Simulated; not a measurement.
# Hg2Yb2, PBE: a self-consistent calculation at fixed positions

Program: an electronic-structure code (development build), plane waves with its own PAW datasets. The cell is disordered. It was generated, and needn't be a real material.

## Input

Lengths are in Å, energies in eV and positions fractional. Keys for the starting density, mixing and convergence are left out.

```yaml
crystal:
  lattice:
    - [4.804989, 0.561416, 0.210081]
    - [0.36365, 5.403301, -0.566651]
    - [0.596791, 0.121922, 4.57136]
  atoms:
    - { symbol: Hg, position: [0.006903, 0.57475, 0.026713] }
    - { symbol: Hg, position: [0.447857, 0.201971, 0.095206] }
    - { symbol: Yb, position: [0.583459, 0.54554, 0.603308] }
    - { symbol: Yb, position: [0.016935, 0.978516, 0.525681] }
kpoints:
  mp_grid: { grid: [4, 4, 4], shift: [0.0, 0.5, 0.5] }
magnetization:
  spin_polarized: false
scf:
  occupations: { method: fermi_dirac }
  lower_state_search: "off"
hamiltonian:
  pseudopotentials: { kind: paw }
  xc: pbe
basis:
  ecutwfc: 420
```

## Result

- Free energy: -55217.7287 eV per cell, -13804.4322 eV per atom (its zero depends on the PAW datasets)
- Energy extrapolated to zero smearing: -55217.6296 eV per cell
- Valence electrons: 88
- k-points at the start of the run: 32
- Spin: not polarised

Electrons near each atom are the smooth valence density's integral over a sphere (radii in Å: Hg 1.40, Yb 1.40). The spheres may overlap, only waves up to 11 Å⁻¹ are summed, and the values aren't ionic charges.

| Atom | Electrons |
|---|---|
| Hg 1 | 18.67 |
| Hg 2 | 18.62 |
| Yb 3 | 22.04 |
| Yb 4 | 21.99 |

Long-wave Fourier components of the smooth valence density, as the integral over the cell of the density times exp(-iG·r), in electrons:

| h k l | d, Å | Re | Im |
|---|---|---|---|
| 0 1 0 | 5.331 | -9.48 | 0.10 |
| 1 0 0 | 4.679 | 3.40 | 1.95 |
| 0 0 1 | 4.517 | -6.13 | 3.39 |
| 1 1 0 | 3.909 | 9.66 | 6.50 |
| 0 1 -1 | 3.635 | -2.83 | -3.44 |
| 1 0 1 | 3.611 | -10.2 | -11.0 |
| 0 1 1 | 3.285 | -21.6 | -18.3 |
| 1 -1 0 | 3.223 | 21.4 | -26.9 |
| 1 1 1 | 3.086 | -28.7 | 39.6 |
| 1 0 -1 | 2.979 | 4.69 | -7.21 |
| 1 -1 1 | 2.901 | -43.2 | 5.50 |
| 1 1 -1 | 2.840 | -53.6 | 7.51 |
| 0 2 0 | 2.666 | 24.9 | -19.6 |
| 1 2 0 | 2.535 | 20.0 | 15.2 |

This state isn't known to be the ground state.
